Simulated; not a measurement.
# Hg8Pr4, PBE: a self-consistent calculation at fixed positions

Program: an electronic-structure code (development build), plane waves with its own PAW datasets. The cell is a known structure type with other elements put in, at an estimated volume. It was generated, and needn't be a real material.

## Input

Lengths are in Å, energies in eV and positions fractional. Keys for the starting density, mixing and convergence are left out.

```yaml
crystal:
  lattice:
    - [2.43032495, 3.7912874, 4.17302704]
    - [-7.29097484, 3.7912874, 4.17302704]
    - [2.43032495, 3.7912874, -4.17302704]
  atoms:
    - { symbol: Hg, position: [0.1875, 0.0275, 0.895] }
    - { symbol: Hg, position: [0.6875, 0.5275, 0.895] }
    - { symbol: Hg, position: [0.3825, 0.2225, 0.285] }
    - { symbol: Hg, position: [0.8825, 0.7225, 0.285] }
    - { symbol: Hg, position: [0.3125, 0.4725, 0.105] }
    - { symbol: Hg, position: [0.8125, 0.9725, 0.105] }
    - { symbol: Hg, position: [0.1175, 0.2775, 0.715] }
    - { symbol: Hg, position: [0.6175, 0.7775, 0.715] }
    - { symbol: Pr, position: [0.175, 0.625, 0.7] }
    - { symbol: Pr, position: [0.675, 0.125, 0.7] }
    - { symbol: Pr, position: [0.325, 0.875, 0.3] }
    - { symbol: Pr, position: [0.825, 0.375, 0.3] }
kpoints:
  mp_grid: { grid: [3, 3, 3], shift: [0.5, 0.5, 0.5] }
magnetization:
  spin_polarized: true
scf:
  occupations: { method: fermi_dirac, width: 0.1316 }
hamiltonian:
  pseudopotentials: { kind: paw }
  xc: pbe
basis:
  ecutwfc: 420
```

## Result

- Free energy: -138251.1709 eV per cell, -11520.9309 eV per atom (its zero depends on the PAW datasets)
- Energy extrapolated to zero smearing: -138250.4515 eV per cell
- Valence electrons: 212
- k-points at the start of the run: 14 (the crystal's symmetry wasn't imposed)
- Spin: collinear

Electrons near each atom are the smooth valence density's integral over a sphere (radii in Å: Hg 1.40, Pr 1.40). The spheres may overlap, only waves up to 11 Å⁻¹ are summed, and the values aren't ionic charges. The spin moments are the program's own, from other spheres that don't overlap.

| Atom | Electrons | Spin moment, μB |
|---|---|---|
| Hg 1 | 18.70 | 0.00 |
| Hg 2 | 18.70 | 0.00 |
| Hg 3 | 18.70 | 0.00 |
| Hg 4 | 18.70 | 0.00 |
| Hg 5 | 18.70 | 0.00 |
| Hg 6 | 18.70 | 0.00 |
| Hg 7 | 18.70 | 0.00 |
| Hg 8 | 18.70 | 0.00 |
| Pr 9 | 10.39 | 2.33 |
| Pr 10 | 10.39 | 2.33 |
| Pr 11 | 10.39 | 2.33 |
| Pr 12 | 10.39 | 2.33 |

Long-wave Fourier components of the smooth valence density, as the integral over the cell of the density times exp(-iG·r), in electrons:

| h k l | d, Å | Re | Im |
|---|---|---|---|
| 0 0 1 | 5.612 | 27.4 | 0.00 |
| 1 1 0 | 5.612 | -27.4 | 0.00 |
| 0 2 -1 | 4.200 | 35.8 | 0.00 |
| 1 -1 0 | 4.200 | 35.8 | 0.00 |
| 1 1 -1 | 4.173 | -26.6 | 0.00 |
| 1 1 1 | 3.791 | 61.2 | 0.00 |
| 0 2 -2 | 2.922 | 42.6 | 0.00 |
| 2 0 0 | 2.922 | -42.6 | 0.00 |
| 1 3 -1 | 2.922 | -42.6 | 0.00 |
| 1 -1 -1 | 2.922 | 42.6 | 0.00 |
| 1 -1 2 | 2.814 | 58.4 | 0.00 |
| 2 0 1 | 2.814 | 58.4 | 0.00 |
| 0 2 1 | 2.814 | 58.4 | 0.00 |
| 1 3 0 | 2.814 | 58.4 | 0.00 |

This state isn't known to be the ground state. An open f shell has many self-consistent states, and a run often ends in a higher one.
